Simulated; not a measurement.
# Cs2Ca2Cd2Au6, LDA with spin-orbit coupling: a self-consistent calculation at fixed positions

Program: an electronic-structure code (development build), plane waves with its own PAW datasets. The cell is a known structure type with other elements put in, then strained and with its atoms displaced. It was generated, and needn't be a real material.

## Input

Lengths are in Å, energies in eV and positions fractional. Keys for the starting density, mixing and convergence are left out.

```yaml
crystal:
  lattice:
    - [4.126036, -0.079762, -0.005905]
    - [2.210397, -7.590583, 0.093859]
    - [0.015447, 0.137055, -11.027212]
  atoms:
    - { symbol: Cs, position: [0.265179, 0.506364, 0.260739] }
    - { symbol: Cs, position: [0.74436, 0.500391, 0.754207] }
    - { symbol: Ca, position: [0.497419, 0.998799, 0.505112] }
    - { symbol: Ca, position: [0.501685, 0.990223, 0.997045] }
    - { symbol: Cd, position: [0.950263, 0.080346, 0.25415] }
    - { symbol: Cd, position: [0.031754, 0.92266, 0.751868] }
    - { symbol: Au, position: [0.581214, 0.874641, 0.252767] }
    - { symbol: Au, position: [0.442889, 0.127873, 0.758832] }
    - { symbol: Au, position: [0.876763, 0.250496, 0.455316] }
    - { symbol: Au, position: [0.104657, 0.758095, 0.943126] }
    - { symbol: Au, position: [0.153593, 0.743436, 0.544518] }
    - { symbol: Au, position: [0.870855, 0.248729, 0.043334] }
kpoints:
  mp_grid: { grid: [5, 3, 2], shift: [0.0, 0.0, 0.5] }
magnetization:
  noncollinear: true
  spin_orbit: true
scf:
  occupations: { method: cold, width: 0.0506 }
hamiltonian:
  pseudopotentials: { kind: paw_fr }
  xc: lda
basis:
  ecutwfc: 420
```

## Result

- Free energy: -108210.7158 eV per cell, -9017.5597 eV per atom (its zero depends on the PAW datasets)
- Energy extrapolated to zero smearing: -108210.7147 eV per cell
- Valence electrons: 192
- k-points at the start of the run: 15
- Spin: spinor wavefunctions, with every site's spin moment under 0.01 μB

Electrons near each atom are the smooth valence density's integral over a sphere (radii in Å: Cs 1.40, Ca 1.40, Cd 1.40, Au 1.40). The spheres may overlap, only waves up to 11 Å⁻¹ are summed, and the values aren't ionic charges.

| Atom | Electrons |
|---|---|
| Cs 1 | 6.67 |
| Cs 2 | 6.67 |
| Ca 3 | 8.58 |
| Ca 4 | 8.63 |
| Cd 5 | 19.03 |
| Cd 6 | 19.10 |
| Au 7 | 17.90 |
| Au 8 | 17.92 |
| Au 9 | 17.85 |
| Au 10 | 17.90 |
| Au 11 | 17.82 |
| Au 12 | 17.79 |

Long-wave Fourier components of the smooth valence density, as its integral over the cell times exp(-iG·r), in electrons:

| h k l | d, Å | Re | Im |
|---|---|---|---|
| 0 0 1 | 11.024 | -0.31 | 1.93 |
| 0 1 0 | 7.545 | 60.5 | 0.37 |
| 0 1 -1 | 6.301 | 14.7 | -1.06 |
| 0 1 1 | 6.154 | -10.4 | -0.15 |
| 0 0 2 | 5.512 | -9.88 | 6.91 |
| 0 1 -2 | 4.506 | -24.3 | -3.11 |
| 0 1 2 | 4.398 | -25.5 | 1.34 |
| 1 1 0 | 4.018 | 32.3 | 2.59 |
| 1 0 0 | 3.939 | 29.7 | 3.51 |
| 1 1 -1 | 3.779 | 17.2 | 1.70 |
| 0 2 0 | 3.772 | -17.3 | 0.37 |
| 1 1 1 | 3.771 | -22.1 | 2.76 |
| 1 0 1 | 3.721 | 23.8 | 3.61 |
| 1 0 -1 | 3.698 | -20.4 | 3.20 |

This state isn't known to be the ground state.
